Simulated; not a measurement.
# Ho4Au2P4O2, r2SCAN: a self-consistent calculation at fixed positions

Program: an electronic-structure code (development build), plane waves with its own PAW datasets. The cell is a known structure type with other elements put in, at an estimated volume. It was generated, and needn't be a real material.

## Input

Lengths are in Å, energies in eV and positions fractional. Keys for the starting density, mixing and convergence are left out.

```yaml
crystal:
  lattice:
    - [0.0, 4.068514, 0.0]
    - [7.259568, -2.034257, 0.0]
    - [-0.963605, 2.034257, -7.212121]
  atoms:
    - { symbol: Ho, position: [0.13227, 0.95199, 0.68745] }
    - { symbol: Ho, position: [0.86773, 0.04801, 0.31255] }
    - { symbol: Ho, position: [0.17372, 0.61602, 0.26858] }
    - { symbol: Ho, position: [0.82628, 0.38398, 0.73142] }
    - { symbol: Au, position: [0.41175, 0.6975, 0.874] }
    - { symbol: Au, position: [0.58825, 0.3025, 0.126] }
    - { symbol: P, position: [0.1488, 0.2684, 0.9708] }
    - { symbol: P, position: [0.8512, 0.7316, 0.0292] }
    - { symbol: P, position: [0.5492, 0.6454, 0.547] }
    - { symbol: P, position: [0.4508, 0.3546, 0.453] }
    - { symbol: O, position: [0.28, 0.929, 0.369] }
    - { symbol: O, position: [0.72, 0.071, 0.631] }
kpoints:
  mp_grid: { grid: [5, 3, 3], shift: [0.5, 0.0, 0.0] }
magnetization:
  spin_polarized: false
scf:
  occupations: { method: fermi_dirac, width: 0.0361 }
  lower_state_search: standard
hamiltonian:
  pseudopotentials: { kind: paw }
  xc: r2scan
basis:
  ecutwfc: 500
```

## Result

- Free energy: -75827.4042 eV per cell, -6318.9504 eV per atom (its zero depends on the PAW datasets)
- Energy extrapolated to zero smearing: -75827.2266 eV per cell
- Valence electrons: 154
- k-points at the start of the run: 23
- Spin: not polarised

Electrons near each atom are the smooth valence density's integral over a sphere (radii in Å: Ho 1.40, Au 1.40, P 1.39, O 0.95). The spheres may overlap, only waves up to 11 Å⁻¹ are summed, and the values aren't ionic charges.

| Atom | Electrons |
|---|---|
| Ho 1 | 18.96 |
| Ho 2 | 18.96 |
| Ho 3 | 18.97 |
| Ho 4 | 18.97 |
| Au 5 | 18.27 |
| Au 6 | 18.27 |
| P 7 | 4.91 |
| P 8 | 4.91 |
| P 9 | 4.92 |
| P 10 | 4.92 |
| O 11 | 5.73 |
| O 12 | 5.73 |

Long-wave Fourier components of the smooth valence density, as its integral over the cell times exp(-iG·r), in electrons:

| h k l | d, Å | Re | Im |
|---|---|---|---|
| 0 0 1 | 7.212 | -2.22 | 0.00 |
| 0 1 0 | 7.196 | 1.04 | 0.00 |
| 0 1 -1 | 5.469 | -16.0 | 0.00 |
| 0 1 1 | 4.787 | -24.5 | 0.00 |
| 1 0 0 | 3.813 | 7.90 | 0.00 |
| 1 -1 1 | 3.813 | 7.90 | 0.00 |
| 1 0 1 | 3.744 | -19.7 | 0.00 |
| 1 -1 0 | 3.744 | -19.7 | 0.00 |
| 0 0 2 | 3.606 | -43.0 | 0.00 |
| 0 2 0 | 3.598 | 7.17 | 0.00 |
| 0 1 -2 | 3.410 | 21.6 | 0.00 |
| 0 2 -1 | 3.405 | -4.99 | 0.00 |
| 1 0 -1 | 3.091 | -13.1 | 0.00 |
| 1 -1 2 | 3.091 | -13.1 | 0.00 |

This state isn't known to be the ground state.
